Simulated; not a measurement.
# Tl4O2, a composed functional: a self-consistent calculation at fixed positions

Program: an electronic-structure code (development build), plane waves with its own PAW datasets. The cell matches entry 1528007 of the Crystallography Open Database, at 0.994 times its volume per atom.

## Input

Lengths are in Å, energies in eV and positions fractional. Keys for the starting density, mixing and convergence are left out.

```yaml
crystal:
  lattice:
    - [1.75466547, 1.01305481, 12.58940533]
    - [-1.75466547, 1.01305481, 12.58940533]
    - [0.0, -2.02610962, 12.58940533]
  atoms:
    - { symbol: Tl, position: [0.29, 0.29, 0.29] }
    - { symbol: Tl, position: [0.71, 0.71, 0.71] }
    - { symbol: Tl, position: [0.123, 0.123, 0.123] }
    - { symbol: Tl, position: [0.877, 0.877, 0.877] }
    - { symbol: O, position: [0.417, 0.417, 0.417] }
    - { symbol: O, position: [0.583, 0.583, 0.583] }
kpoints:
  mp_grid: { grid: [6, 6, 6], shift: [0.5, 0.5, 0.5] }
magnetization:
  spin_polarized: false
scf:
  occupations: { method: fermi_dirac }
  lower_state_search: "off"
hamiltonian:
  pseudopotentials: { kind: paw }
  xc:
    exchange: { pbe: { weight: 1.0, kappa: 0.901, mu: 0.2639 } }
    correlation: lda
basis:
  ecutwfc: 420
```

## Result

- Free energy: -47625.2707 eV per cell, -7937.5451 eV per atom (its zero depends on the PAW datasets)
- Energy extrapolated to zero smearing: -47625.2694 eV per cell
- Valence electrons: 64
- k-points at the start of the run: 28
- Spin: not polarised

Electrons near each atom are the smooth valence density's integral over a sphere (radii in Å: Tl 1.40, O 0.95). The spheres may overlap, only waves up to 11 Å⁻¹ are summed, and the values aren't ionic charges.

| Atom | Electrons |
|---|---|
| Tl 1 | 11.25 |
| Tl 2 | 11.25 |
| Tl 3 | 11.26 |
| Tl 4 | 11.26 |
| O 5 | 5.60 |
| O 6 | 5.60 |

Long-wave Fourier components of the smooth valence density, as its integral over the cell times exp(-iG·r), in electrons:

| h k l | d, Å | Re | Im |
|---|---|---|---|
| 1 1 1 | 12.589 | 0.03 | 0.00 |
| 2 2 2 | 6.295 | -14.3 | 0.00 |
| 3 3 3 | 4.197 | 0.42 | 0.00 |
| 4 4 4 | 3.147 | -19.4 | 0.00 |
| 1 0 0 | 3.029 | -1.44 | 0.00 |
| 0 1 0 | 3.029 | -1.44 | 0.00 |
| 0 0 1 | 3.029 | -1.44 | 0.00 |
| 0 1 1 | 3.001 | -7.29 | 0.00 |
| 1 0 1 | 3.001 | -7.29 | 0.00 |
| 1 1 0 | 3.001 | -7.29 | 0.00 |
| 2 1 1 | 2.893 | -10.7 | 0.00 |
| 1 2 1 | 2.893 | -10.7 | 0.00 |
| 1 1 2 | 2.893 | -10.7 | 0.00 |
| 2 1 2 | 2.820 | -14.5 | 0.00 |

This state isn't known to be the ground state.
